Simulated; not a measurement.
# RbPH4, PBE: a self-consistent calculation at fixed positions

Program: an electronic-structure code (development build), plane waves with its own PAW datasets. The cell is a crystal's, with a point defect. It was generated, and needn't be a real material.

## Input

Lengths are in Å, energies in eV and positions fractional. Keys for the starting density, mixing and convergence are left out.

```yaml
crystal:
  lattice:
    - [2.770266, 2.729407, 0.02137]
    - [2.706902, -2.663161, -0.015563]
    - [-0.00423, -0.028125, -4.0605]
  atoms:
    - { symbol: Rb, position: [0.999724, 0.997933, 0.994627] }
    - { symbol: P, position: [0.491246, 0.490202, 0.506201] }
    - { symbol: H, position: [0.498321, 0.255613, 0.668671] }
    - { symbol: H, position: [0.502224, 0.752447, 0.672742] }
    - { symbol: H, position: [0.262864, 0.493167, 0.324087] }
    - { symbol: H, position: [0.74596, 0.491365, 0.314212] }
kpoints:
  mp_grid: { grid: [5, 5, 5], shift: [0.0, 0.0, 0.0] }
magnetization:
  spin_polarized: false
scf:
  occupations: { method: fermi_dirac }
  lower_state_search: "off"
hamiltonian:
  pseudopotentials: { kind: paw }
  xc: pbe
basis:
  ecutwfc: 420
```

## Result

- Free energy: -4078.1259 eV per cell, -679.6877 eV per atom (its zero depends on the PAW datasets)
- Energy extrapolated to zero smearing: -4078.0900 eV per cell
- Valence electrons: 18
- k-points at the start of the run: 63
- Spin: not polarised

Electrons near each atom are the smooth valence density's integral over a sphere (radii in Å: Rb 1.40, P 1.39, H 0.66). The spheres may overlap, only waves up to 11 Å⁻¹ are summed, and the values aren't ionic charges.

| Atom | Electrons |
|---|---|
| Rb 1 | 7.61 |
| P 2 | 6.46 |
| H 3 | 1.06 |
| H 4 | 0.95 |
| H 5 | 1.01 |
| H 6 | 0.90 |

Long-wave Fourier components of the smooth valence density, as its integral over the cell times exp(-iG·r), in electrons:

| h k l | d, Å | Re | Im |
|---|---|---|---|
| 0 0 1 | 4.060 | 1.42 | 0.26 |
| 1 0 0 | 3.888 | 1.14 | -0.14 |
| 0 1 0 | 3.797 | 1.15 | -0.17 |
| 1 0 -1 | 2.824 | 6.04 | 1.09 |
| 1 0 1 | 2.793 | 5.98 | -0.82 |
| 0 1 1 | 2.785 | 5.77 | 1.35 |
| 0 1 -1 | 2.762 | 5.80 | -0.96 |
| 1 1 0 | 2.738 | 5.08 | 0.26 |
| 1 -1 0 | 2.696 | 4.99 | -0.05 |
| 1 1 -1 | 2.272 | 1.73 | -0.18 |
| 1 1 1 | 2.268 | 1.68 | -0.08 |
| 1 -1 -1 | 2.260 | 1.71 | -0.12 |
| 1 -1 1 | 2.232 | 1.64 | 0.05 |
| 0 0 2 | 2.030 | 1.16 | 0.00 |

This state isn't known to be the ground state.
